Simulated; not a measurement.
# S8Zn2In4, PBE: a self-consistent calculation at fixed positions

Program: an electronic-structure code (development build), plane waves with its own PAW datasets. The cell is strained, with displaced atoms. It was generated, and needn't be a real material.

## Input

Lengths are in Å, energies in eV and positions fractional. Keys for the starting density, mixing and convergence are left out.

```yaml
crystal:
  lattice:
    - [-0.163692, 5.555484, 5.583168]
    - [5.102112, 0.044274, 5.375202]
    - [5.103888, 5.349294, 0.042498]
  atoms:
    - { symbol: S, position: [0.396636, 0.409453, 0.349874] }
    - { symbol: S, position: [0.402546, 0.83877, 0.887782] }
    - { symbol: S, position: [0.380038, 0.375137, 0.862511] }
    - { symbol: S, position: [0.878473, 0.375354, 0.847234] }
    - { symbol: S, position: [0.851806, 0.365152, 0.384808] }
    - { symbol: S, position: [0.849144, 0.856186, 0.877857] }
    - { symbol: S, position: [0.397504, 0.864173, 0.374612] }
    - { symbol: S, position: [0.882566, 0.861089, 0.414602] }
    - { symbol: Zn, position: [0.522554, 0.476088, 0.471522] }
    - { symbol: Zn, position: [0.709232, 0.728297, 0.779574] }
    - { symbol: In, position: [0.140135, 0.13176, 0.118352] }
    - { symbol: In, position: [0.595277, 0.125691, 0.131958] }
    - { symbol: In, position: [0.127718, 0.145557, 0.619338] }
    - { symbol: In, position: [0.122082, 0.608721, 0.135493] }
kpoints:
  mp_grid: { grid: [3, 3, 3], shift: [0.5, 0.0, 0.5] }
magnetization:
  spin_polarized: false
scf:
  occupations: { method: fermi_dirac }
  lower_state_search: "off"
hamiltonian:
  pseudopotentials: { kind: paw }
  xc: pbe
total_charge: 2
basis:
  ecutwfc: 420
```

## Result

- Free energy: -36262.9415 eV per cell, -2590.2101 eV per atom (its zero depends on the PAW datasets)
- Energy extrapolated to zero smearing: -36262.7883 eV per cell
- Valence electrons: 122
- k-points at the start of the run: 14
- Spin: not polarised

Electrons near each atom are the smooth valence density's integral over a sphere (radii in Å: S 1.32, Zn 1.40, In 1.40). The spheres may overlap, only waves up to 11 Å⁻¹ are summed, and the values aren't ionic charges.

| Atom | Electrons |
|---|---|
| S 1 | 5.47 |
| S 2 | 5.41 |
| S 3 | 5.23 |
| S 4 | 5.31 |
| S 5 | 5.28 |
| S 6 | 5.11 |
| S 7 | 5.21 |
| S 8 | 5.09 |
| Zn 9 | 11.91 |
| Zn 10 | 12.01 |
| In 11 | 11.21 |
| In 12 | 11.27 |
| In 13 | 11.24 |
| In 14 | 11.19 |

Long-wave Fourier components of the smooth valence density, as its integral over the cell times exp(-iG·r), in electrons:

| h k l | d, Å | Re | Im |
|---|---|---|---|
| 1 0 0 | 6.402 | -2.34 | -3.43 |
| 1 1 1 | 6.141 | 3.41 | 2.02 |
| 0 0 1 | 6.088 | 5.17 | -6.51 |
| 0 1 0 | 6.086 | -1.03 | -6.36 |
| 1 1 0 | 5.452 | -4.37 | -4.25 |
| 1 0 1 | 5.424 | -5.53 | -0.19 |
| 0 1 1 | 5.181 | -0.63 | 3.84 |
| 2 1 1 | 3.935 | 18.7 | 1.17 |
| 1 0 -1 | 3.813 | 17.2 | -3.34 |
| 1 -1 0 | 3.803 | 18.4 | -0.21 |
| 0 1 -1 | 3.761 | 18.0 | 2.43 |
| 1 2 1 | 3.700 | 17.5 | 5.89 |
| 1 1 2 | 3.693 | 17.9 | 6.60 |
| 2 1 0 | 3.350 | -16.1 | -16.5 |

This state isn't known to be the ground state.
